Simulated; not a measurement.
# CdCrF6, PBE with spin-orbit coupling: a self-consistent calculation at fixed positions

Program: an electronic-structure code (development build), plane waves with its own PAW datasets. The cell is strained, with displaced atoms. It was generated, and needn't be a real material.

## Input

Lengths are in Å, energies in eV and positions fractional. Keys for the starting density, mixing and convergence are left out.

```yaml
crystal:
  lattice:
    - [2.696878, 4.530068, 0.13104]
    - [-2.500385, 4.416622, 0.040705]
    - [0.016957, -2.891722, 4.715815]
  atoms:
    - { symbol: Cd, position: [0.501128, 0.501912, 0.502931] }
    - { symbol: Cr, position: [0.993915, 0.003667, 0.999121], spin: 3, spin_axis: [0.00307, -0.52274, 0.85249] }
    - { symbol: F, position: [0.224493, 0.628139, 0.777356] }
    - { symbol: F, position: [0.924632, 0.221994, 0.775095] }
    - { symbol: F, position: [0.623187, 0.923594, 0.77058] }
    - { symbol: F, position: [0.780538, 0.374395, 0.226566] }
    - { symbol: F, position: [0.073849, 0.777857, 0.219798] }
    - { symbol: F, position: [0.378675, 0.065744, 0.227504] }
kpoints:
  mp_grid: { grid: [4, 4, 4], shift: [0.5, 0.0, 0.0] }
magnetization:
  noncollinear: true
  spin_orbit: true
scf:
  occupations: { method: fermi_dirac, width: 0.0401 }
hamiltonian:
  pseudopotentials: { kind: paw_fr }
  xc: pbe
basis:
  ecutwfc: 420
```

## Result

- Free energy: -16487.3249 eV per cell, -2060.9156 eV per atom (its zero depends on the PAW datasets)
- Energy extrapolated to zero smearing: -16487.3145 eV per cell
- Valence electrons: 76
- k-points at the start of the run: 64
- Spin: spinor wavefunctions
- Total spin moment of the cell: about (1.0, -1.5, 0.9) μB

Electrons near each atom are the smooth valence density's integral over a sphere (radii in Å: Cd 1.40, Cr 1.40, F 0.96). The spheres may overlap, only waves up to 11 Å⁻¹ are summed, and the values aren't ionic charges. The spin moments are the program's own, under a smooth weight round each atom that overlaps its neighbours', so an atom can show some of a neighbour's spin and they needn't add up to the total.

| Atom | Electrons | Spin moment (x, y, z), μB |
|---|---|---|
| Cd 1 | 18.52 | 0.00, 0.00, 0.00 |
| Cr 2 | 14.60 | 0.85, -1.34, 0.80 |
| F 3 | 6.69 | 0.06, -0.09, 0.05 |
| F 4 | 6.70 | 0.06, -0.10, 0.06 |
| F 5 | 6.68 | 0.06, -0.09, 0.06 |
| F 6 | 6.70 | 0.06, -0.10, 0.06 |
| F 7 | 6.69 | 0.06, -0.10, 0.06 |
| F 8 | 6.66 | 0.05, -0.08, 0.05 |

Long-wave Fourier components of the smooth valence density, as its integral over the cell times exp(-iG·r), in electrons:

| h k l | d, Å | Re | Im |
|---|---|---|---|
| 0 0 1 | 4.768 | 0.75 | 0.39 |
| 1 0 0 | 4.420 | -0.85 | 0.59 |
| 1 1 -1 | 4.220 | -0.11 | 0.12 |
| 0 1 0 | 4.200 | -0.31 | 0.39 |
| 1 1 0 | 3.854 | 28.3 | -0.58 |
| 1 0 -1 | 3.772 | 28.4 | 0.37 |
| 0 1 -1 | 3.769 | 27.9 | 0.21 |
| 1 0 1 | 2.886 | 21.1 | -0.31 |
| 0 1 1 | 2.764 | 20.0 | -0.32 |
| 1 1 -2 | 2.743 | 19.8 | 0.65 |
| 2 1 -1 | 2.633 | 6.70 | 0.26 |
| 1 -1 0 | 2.596 | 5.78 | 0.76 |
| 1 2 -1 | 2.537 | 6.29 | -0.25 |
| 1 1 1 | 2.451 | -6.20 | 0.88 |

This state isn't known to be the ground state.
